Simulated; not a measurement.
# Ca2Se2, PBE: a self-consistent calculation at fixed positions

Program: an electronic-structure code (development build), plane waves with its own PAW datasets. The cell is strained, with displaced atoms. It was generated, and needn't be a real material.

## Input

Lengths are in Å, energies in eV and positions fractional. Keys for the starting density, mixing and convergence are left out.

```yaml
crystal:
  lattice:
    - [-3.003049, -0.009424, 2.980107]
    - [3.003182, -0.042967, 2.980239]
    - [-0.033543, 5.938459, -0.052392]
  atoms:
    - { symbol: Ca, position: [0.038809, 0.9868, 0.030146] }
    - { symbol: Ca, position: [0.576393, 0.526848, 0.514163] }
    - { symbol: Se, position: [0.049235, 0.04346, 0.49626] }
    - { symbol: Se, position: [0.513413, 0.473588, 0.010354] }
kpoints:
  mp_grid: { grid: [4, 4, 3], shift: [0.5, 0.0, 0.0] }
magnetization:
  spin_polarized: false
scf:
  occupations: { method: fermi_dirac }
  lower_state_search: "off"
hamiltonian:
  pseudopotentials: { kind: paw }
  xc: pbe
basis:
  ecutwfc: 420
```

## Result

- Free energy: -14579.8275 eV per cell, -3644.9569 eV per atom (its zero depends on the PAW datasets)
- Energy extrapolated to zero smearing: -14579.8275 eV per cell
- Valence electrons: 52
- k-points at the start of the run: 24
- Spin: not polarised

Electrons near each atom are the smooth valence density's integral over a sphere (radii in Å: Ca 1.40, Se 1.40). The spheres may overlap, only waves up to 11 Å⁻¹ are summed, and the values aren't ionic charges.

| Atom | Electrons |
|---|---|
| Ca 1 | 8.44 |
| Ca 2 | 8.42 |
| Se 3 | 15.14 |
| Se 4 | 15.13 |

Long-wave Fourier components of the smooth valence density, as its integral over the cell times exp(-iG·r), in electrons:

| h k l | d, Å | Re | Im |
|---|---|---|---|
| 0 0 1 | 5.938 | -0.14 | -2.11 |
| 1 0 0 | 4.231 | 0.02 | -1.34 |
| 0 1 0 | 4.230 | -0.22 | -3.96 |
| 0 1 -1 | 3.479 | -10.9 | 1.96 |
| 1 0 -1 | 3.453 | -11.2 | 1.41 |
| 1 0 1 | 3.438 | -12.3 | -0.86 |
| 0 1 1 | 3.413 | -11.2 | -0.51 |
| 1 -1 0 | 3.003 | 32.2 | -6.62 |
| 1 1 0 | 2.980 | 29.9 | -9.36 |
| 0 0 2 | 2.969 | 32.3 | -3.92 |
| 1 -1 1 | 2.692 | -0.76 | -3.55 |
| 1 1 -1 | 2.682 | 2.45 | 10.1 |
| 1 -1 -1 | 2.668 | -0.07 | -0.81 |
| 1 1 1 | 2.645 | 2.50 | 7.08 |

This state isn't known to be the ground state.
